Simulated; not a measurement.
# Er4Ni4, a composed functional: a self-consistent calculation at fixed positions

Program: an electronic-structure code (development build), plane waves with its own PAW datasets. The cell is a slab in vacuum. It was generated, and needn't be a real material.

## Input

Lengths are in Å, energies in eV and positions fractional. Keys for the starting density, mixing and convergence are left out.

```yaml
crystal:
  lattice:
    - [4.011118, 0.0, 0.0]
    - [0.040649, -6.884216, 0.0]
    - [0.0, 0.0, 16.944755]
  atoms:
    - { symbol: Er, position: [0.249162, 0.174025, 0.275582], spin: 3.0 }
    - { symbol: Er, position: [0.784923, 0.310519, 0.110511], spin: 3.0 }
    - { symbol: Er, position: [0.226795, 0.692489, 0.025734], spin: 3.0 }
    - { symbol: Er, position: [0.792823, 0.825138, 0.205185], spin: 3.0 }
    - { symbol: Ni, position: [0.2672, 0.992472, 0.105761], spin: 2.0 }
    - { symbol: Ni, position: [0.815804, 0.5002, 0.260904], spin: 2.0 }
    - { symbol: Ni, position: [0.203783, 0.575198, 0.208339], spin: 2.0 }
    - { symbol: Ni, position: [0.716029, 0.002819, 0.029742], spin: 2.0 }
kpoints:
  mp_grid: { grid: [5, 3, 1], shift: [0.0, 0.5, 0.0] }
magnetization:
  spin_polarized: true
scf:
  occupations: { method: fermi_dirac, width: 0.0147 }
hamiltonian:
  pseudopotentials: { kind: paw }
  xc: { exchange: r2scan, correlation: pbesol }
basis:
  ecutwfc: 500
```

## Result

- Free energy: -71837.5349 eV per cell, -8979.6919 eV per atom (its zero depends on the PAW datasets)
- Energy extrapolated to zero smearing: -71837.5316 eV per cell
- Valence electrons: 160
- k-points at the start of the run: 8
- Spin: collinear
- Total spin moment of the cell: about 13.7 μB

Electrons near each atom are the smooth valence density's integral over a sphere (radii in Å: Er 1.40, Ni 1.38). The spheres may overlap, only waves up to 11 Å⁻¹ are summed, and the values aren't ionic charges. The spin moments are the program's own, from other spheres that don't overlap.

| Atom | Electrons | Spin moment, μB |
|---|---|---|
| Er 1 | 19.75 | 2.91 |
| Er 2 | 19.80 | 2.97 |
| Er 3 | 19.80 | 2.90 |
| Er 4 | 20.04 | 2.96 |
| Ni 5 | 17.81 | 0.10 |
| Ni 6 | 18.26 | 0.37 |
| Ni 7 | 18.35 | 0.28 |
| Ni 8 | 17.59 | 0.24 |

Long-wave Fourier components of the smooth valence density, as its integral over the cell times exp(-iG·r), in electrons:

| h k l | d, Å | Re | Im |
|---|---|---|---|
| 0 0 1 | 16.945 | 75.4 | -109 |
| 0 0 2 | 8.472 | -25.6 | -60.8 |
| 0 1 0 | 6.884 | 5.65 | 8.49 |
| 0 1 1 | 6.378 | 14.9 | 20.1 |
| 0 1 -1 | 6.378 | 17.0 | 7.60 |
| 0 0 3 | 5.648 | 0.75 | 7.97 |
| 0 1 2 | 5.343 | 32.3 | -1.33 |
| 0 1 -2 | 5.343 | 18.3 | 18.4 |
| 0 1 3 | 4.367 | 1.68 | -28.8 |
| 0 1 -3 | 4.367 | 16.2 | 24.9 |
| 0 0 4 | 4.236 | 39.2 | -19.8 |
| 1 0 0 | 4.011 | 16.4 | -1.54 |
| 1 0 1 | 3.903 | 2.63 | -14.5 |
| 1 0 -1 | 3.903 | 2.62 | 17.1 |

A later search on this cell and these settings reached a state 9.9 meV per atom lower, so the state above isn't the ground state. An open f shell has many self-consistent states, and a run often ends in a higher one.
